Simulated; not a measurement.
# B8Ru12La4, r2SCAN: a self-consistent calculation at fixed positions

Program: an electronic-structure code (development build), plane waves with its own PAW datasets. The cell is disordered. It was generated, and needn't be a real material.

## Input

Lengths are in Å, energies in eV and positions fractional. Keys for the starting density, mixing and convergence are left out.

```yaml
crystal:
  lattice:
    - [6.115895, 0.148932, -1.069838]
    - [0.019608, 8.312922, -0.232672]
    - [-0.677033, 0.229598, 6.910813]
  atoms:
    - { symbol: B, position: [0.386156, 0.75749, 0.602199] }
    - { symbol: B, position: [0.25772, 0.312045, 0.059352] }
    - { symbol: B, position: [0.501092, 0.541589, 0.082802] }
    - { symbol: B, position: [0.987022, 0.256955, 0.136493] }
    - { symbol: B, position: [0.141734, 0.872046, 0.293906] }
    - { symbol: B, position: [0.716419, 0.878523, 0.797889] }
    - { symbol: B, position: [0.181041, 0.51034, 0.119318] }
    - { symbol: B, position: [0.015829, 0.427825, 0.785145] }
    - { symbol: Ru, position: [0.140956, 0.109183, 0.405018] }
    - { symbol: Ru, position: [0.313923, 0.053203, 0.135153] }
    - { symbol: Ru, position: [0.121928, 0.552996, 0.502596] }
    - { symbol: Ru, position: [0.151477, 0.168397, 0.798416] }
    - { symbol: Ru, position: [0.915118, 0.312044, 0.503101] }
    - { symbol: Ru, position: [0.21818, 0.632723, 0.859523] }
    - { symbol: Ru, position: [0.37697, 0.902918, 0.848247] }
    - { symbol: Ru, position: [0.738362, 0.348734, 0.882164] }
    - { symbol: Ru, position: [0.797471, 0.659398, 0.239586] }
    - { symbol: Ru, position: [0.406002, 0.762476, 0.194413] }
    - { symbol: Ru, position: [0.659351, 0.64237, 0.875579] }
    - { symbol: Ru, position: [0.610837, 0.305346, 0.187335] }
    - { symbol: La, position: [0.559604, 0.519054, 0.487919] }
    - { symbol: La, position: [0.961526, 0.855961, 0.574061] }
    - { symbol: La, position: [0.765192, 0.991485, 0.131941] }
    - { symbol: La, position: [0.590861, 0.118836, 0.585494] }
kpoints:
  mp_grid: { grid: [3, 2, 3], shift: [0.5, 0.0, 0.5] }
magnetization:
  spin_polarized: false
scf:
  occupations: { method: methfessel_paxton, width: 0.0696 }
  lower_state_search: "off"
hamiltonian:
  pseudopotentials: { kind: paw }
  xc: r2scan
basis:
  ecutwfc: 500
```

## Result

- Free energy: -96985.6705 eV per cell, -4041.0696 eV per atom (its zero depends on the PAW datasets)
- Energy extrapolated to zero smearing: -96985.6709 eV per cell
- Valence electrons: 260
- k-points at the start of the run: 10
- Spin: not polarised

Electrons near each atom are the smooth valence density's integral over a sphere (radii in Å: B 1.15, Ru 1.40, La 1.40). The spheres may overlap, only waves up to 11 Å⁻¹ are summed, and the values aren't ionic charges.

| Atom | Electrons |
|---|---|
| B 1 | 2.79 |
| B 2 | 3.10 |
| B 3 | 3.30 |
| B 4 | 2.77 |
| B 5 | 2.92 |
| B 6 | 2.97 |
| B 7 | 2.71 |
| B 8 | 2.97 |
| Ru 9 | 15.76 |
| Ru 10 | 15.67 |
| Ru 11 | 15.48 |
| Ru 12 | 15.43 |
| Ru 13 | 15.77 |
| Ru 14 | 15.70 |
| Ru 15 | 15.75 |
| Ru 16 | 15.51 |
| Ru 17 | 15.56 |
| Ru 18 | 15.63 |
| Ru 19 | 15.60 |
| Ru 20 | 15.62 |
| La 21 | 8.71 |
| La 22 | 8.74 |
| La 23 | 8.68 |
| La 24 | 8.56 |

Long-wave Fourier components of the smooth valence density, as the integral over the cell of the density times exp(-iG·r), in electrons:

| h k l | d, Å | Re | Im |
|---|---|---|---|
| 0 1 0 | 8.311 | -6.56 | -0.04 |
| 0 0 1 | 6.696 | 11.3 | -3.67 |
| 1 0 0 | 5.982 | -3.70 | -8.88 |
| 0 1 1 | 5.250 | 4.74 | 5.77 |
| 1 0 -1 | 5.204 | -46.5 | -8.29 |
| 0 1 -1 | 5.179 | 5.89 | 19.6 |
| 1 1 0 | 4.935 | 6.08 | -49.6 |
| 1 -1 0 | 4.780 | -15.4 | -10.5 |
| 1 1 -1 | 4.448 | -2.06 | -15.4 |
| 1 -1 -1 | 4.374 | 13.0 | 2.52 |
| 0 2 0 | 4.156 | -12.5 | -26.0 |
| 1 0 1 | 3.966 | -28.1 | 10.3 |
| 1 1 1 | 3.623 | 4.15 | -11.9 |
| 0 2 1 | 3.553 | -12.1 | 7.79 |

This state isn't known to be the ground state.
